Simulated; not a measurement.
# S4Al2Cu2, r2SCAN: a self-consistent calculation at fixed positions

Program: an electronic-structure code (development build), plane waves with its own PAW datasets. The cell matches entry 1542201 of the Crystallography Open Database, at 0.981 times its volume per atom.

## Input

Lengths are in Å, energies in eV and positions fractional. Keys for the starting density, mixing and convergence are left out.

```yaml
crystal:
  lattice:
    - [-2.63891, 2.63891, 5.17647633]
    - [2.63891, -2.63891, 5.17647633]
    - [2.63891, 2.63891, -5.17647633]
  atoms:
    - { symbol: S, position: [0.375, 0.395, 0.52] }
    - { symbol: S, position: [0.605, 0.125, 0.98] }
    - { symbol: S, position: [0.875, 0.855, 0.48] }
    - { symbol: S, position: [0.145, 0.625, 0.02] }
    - { symbol: Al, position: [0.5, 0.5, 0.0] }
    - { symbol: Al, position: [0.25, 0.75, 0.5] }
    - { symbol: Cu, position: [0.0, 0.0, 0.0] }
    - { symbol: Cu, position: [0.75, 0.25, 0.5] }
kpoints:
  mp_grid: { grid: [4, 4, 5], shift: [0.5, 0.5, 0.0] }
magnetization:
  spin_polarized: true
scf:
  occupations: { method: fermi_dirac }
hamiltonian:
  pseudopotentials: { kind: paw }
  xc: r2scan
basis:
  ecutwfc: 500
```

## Result

- Free energy: -17974.1781 eV per cell, -2246.7723 eV per atom (its zero depends on the PAW datasets)
- Energy extrapolated to zero smearing: -17974.1781 eV per cell
- Valence electrons: 68
- k-points at the start of the run: 26
- Spin: collinear, with every site's spin moment under 0.01 μB

Electrons near each atom are the smooth valence density's integral over a sphere (radii in Å: S 1.32, Al 1.40, Cu 1.40). The spheres may overlap, only waves up to 11 Å⁻¹ are summed, and the values aren't ionic charges.

| Atom | Electrons |
|---|---|
| S 1 | 5.63 |
| S 2 | 5.63 |
| S 3 | 5.63 |
| S 4 | 5.63 |
| Al 5 | 2.72 |
| Al 6 | 2.72 |
| Cu 7 | 18.71 |
| Cu 8 | 18.71 |

Long-wave Fourier components of the smooth valence density, as its integral over the cell times exp(-iG·r), in electrons:

| h k l | d, Å | Re | Im |
|---|---|---|---|
| 0 1 0 | 4.702 | 14.7 | -14.7 |
| 0 1 -1 | 4.702 | 14.7 | 14.7 |
| 1 0 0 | 4.702 | 14.7 | 14.7 |
| 1 0 -1 | 4.702 | 14.7 | -14.7 |
| 0 2 -1 | 3.027 | 30.2 | -10.8 |
| 1 1 0 | 3.027 | 30.2 | 10.8 |
| 1 1 -2 | 3.027 | 30.2 | 10.8 |
| 2 0 -1 | 3.027 | 30.2 | -10.8 |
| 1 2 -2 | 2.888 | 14.5 | -14.5 |
| 1 2 -1 | 2.888 | 14.5 | 14.5 |
| 2 1 -2 | 2.888 | 14.5 | 14.5 |
| 2 1 -1 | 2.888 | 14.5 | -14.5 |
| 1 -1 1 | 2.639 | 19.8 | 0.00 |
| 1 -1 -1 | 2.639 | 19.8 | 0.00 |

This state isn't known to be the ground state.
